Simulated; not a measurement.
# La4Ga12Co4, a composed functional: a self-consistent calculation at fixed positions

Program: an electronic-structure code (development build), plane waves with its own PAW datasets. The cell is disordered. It was generated, and needn't be a real material.

## Input

Lengths are in Å, energies in eV and positions fractional. Keys for the starting density, mixing and convergence are left out.

```yaml
crystal:
  lattice:
    - [7.115109, -0.505147, -0.437318]
    - [-0.328401, 6.394316, 1.044076]
    - [-0.745879, 0.004559, 7.660294]
  atoms:
    - { symbol: La, position: [0.171633, 0.553899, 0.312633] }
    - { symbol: La, position: [0.237591, 0.995578, 0.699356] }
    - { symbol: La, position: [0.666147, 0.956984, 0.507781] }
    - { symbol: La, position: [0.573942, 0.837458, 0.021286] }
    - { symbol: Ga, position: [0.988363, 0.176727, 0.867354] }
    - { symbol: Ga, position: [0.577346, 0.581915, 0.358867] }
    - { symbol: Ga, position: [0.415167, 0.253157, 0.427588] }
    - { symbol: Ga, position: [0.183862, 0.991422, 0.332284] }
    - { symbol: Ga, position: [0.811033, 0.341405, 0.61399] }
    - { symbol: Ga, position: [0.147101, 0.909114, 0.047897] }
    - { symbol: Ga, position: [0.954688, 0.678528, 0.600159] }
    - { symbol: Ga, position: [0.320252, 0.513257, 0.682092] }
    - { symbol: Ga, position: [0.653707, 0.572165, 0.725285] }
    - { symbol: Ga, position: [0.231388, 0.258977, 0.095823] }
    - { symbol: Ga, position: [0.859334, 0.437035, 0.970268] }
    - { symbol: Ga, position: [0.887049, 0.823564, 0.838814] }
    - { symbol: Co, position: [0.880868, 0.803465, 0.294364] }
    - { symbol: Co, position: [0.213467, 0.602189, 0.938461] }
    - { symbol: Co, position: [0.779403, 0.378842, 0.261136] }
    - { symbol: Co, position: [0.522355, 0.264979, 0.88211] }
kpoints:
  mp_grid: { grid: [3, 3, 3], shift: [0.0, 0.0, 0.0] }
magnetization:
  spin_polarized: false
scf:
  occupations: { method: gaussian, width: 0.0378 }
  lower_state_search: "off"
hamiltonian:
  pseudopotentials: { kind: paw }
  xc:
    exchange: { pbe: { weight: 1.0, kappa: 0.837, mu: 0.1317 } }
    correlation: { pbe: { weight: 1.0, beta: 0.0434 } }
basis:
  ecutwfc: 420
```

## Result

- Free energy: -90049.9234 eV per cell, -4502.4962 eV per atom (its zero depends on the PAW datasets)
- Energy extrapolated to zero smearing: -90049.9173 eV per cell
- Valence electrons: 268
- k-points at the start of the run: 14
- Spin: not polarised

Electrons near each atom are the smooth valence density's integral over a sphere (radii in Å: La 1.40, Ga 1.40, Co 1.39). The spheres may overlap, only waves up to 11 Å⁻¹ are summed, and the values aren't ionic charges.

| Atom | Electrons |
|---|---|
| La 1 | 8.55 |
| La 2 | 8.52 |
| La 3 | 8.53 |
| La 4 | 8.39 |
| Ga 5 | 12.64 |
| Ga 6 | 12.50 |
| Ga 7 | 12.52 |
| Ga 8 | 12.62 |
| Ga 9 | 12.48 |
| Ga 10 | 12.76 |
| Ga 11 | 12.60 |
| Ga 12 | 12.24 |
| Ga 13 | 12.85 |
| Ga 14 | 12.47 |
| Ga 15 | 12.48 |
| Ga 16 | 12.80 |
| Co 17 | 16.82 |
| Co 18 | 16.85 |
| Co 19 | 16.50 |
| Co 20 | 16.58 |

Long-wave Fourier components of the smooth valence density, as its integral over the cell times exp(-iG·r), in electrons:

| h k l | d, Å | Re | Im |
|---|---|---|---|
| 0 0 1 | 7.516 | 12.4 | 8.67 |
| 1 0 0 | 7.017 | 20.2 | 6.70 |
| 0 1 0 | 6.361 | -31.0 | 2.04 |
| 1 0 -1 | 5.527 | 18.4 | -16.2 |
| 0 1 1 | 5.255 | 6.58 | -19.0 |
| 1 -1 0 | 4.985 | 19.7 | -45.5 |
| 1 0 1 | 4.807 | 11.5 | -23.5 |
| 1 -1 -1 | 4.639 | 1.49 | 18.0 |
| 0 1 -1 | 4.535 | 1.50 | 4.02 |
| 1 1 0 | 4.481 | 11.3 | 5.12 |
| 1 1 1 | 3.876 | -6.94 | 5.63 |
| 1 1 -1 | 3.823 | 18.4 | -10.3 |
| 1 -1 1 | 3.795 | -22.0 | 4.27 |
| 0 0 2 | 3.758 | -8.75 | 35.5 |

This state isn't known to be the ground state.
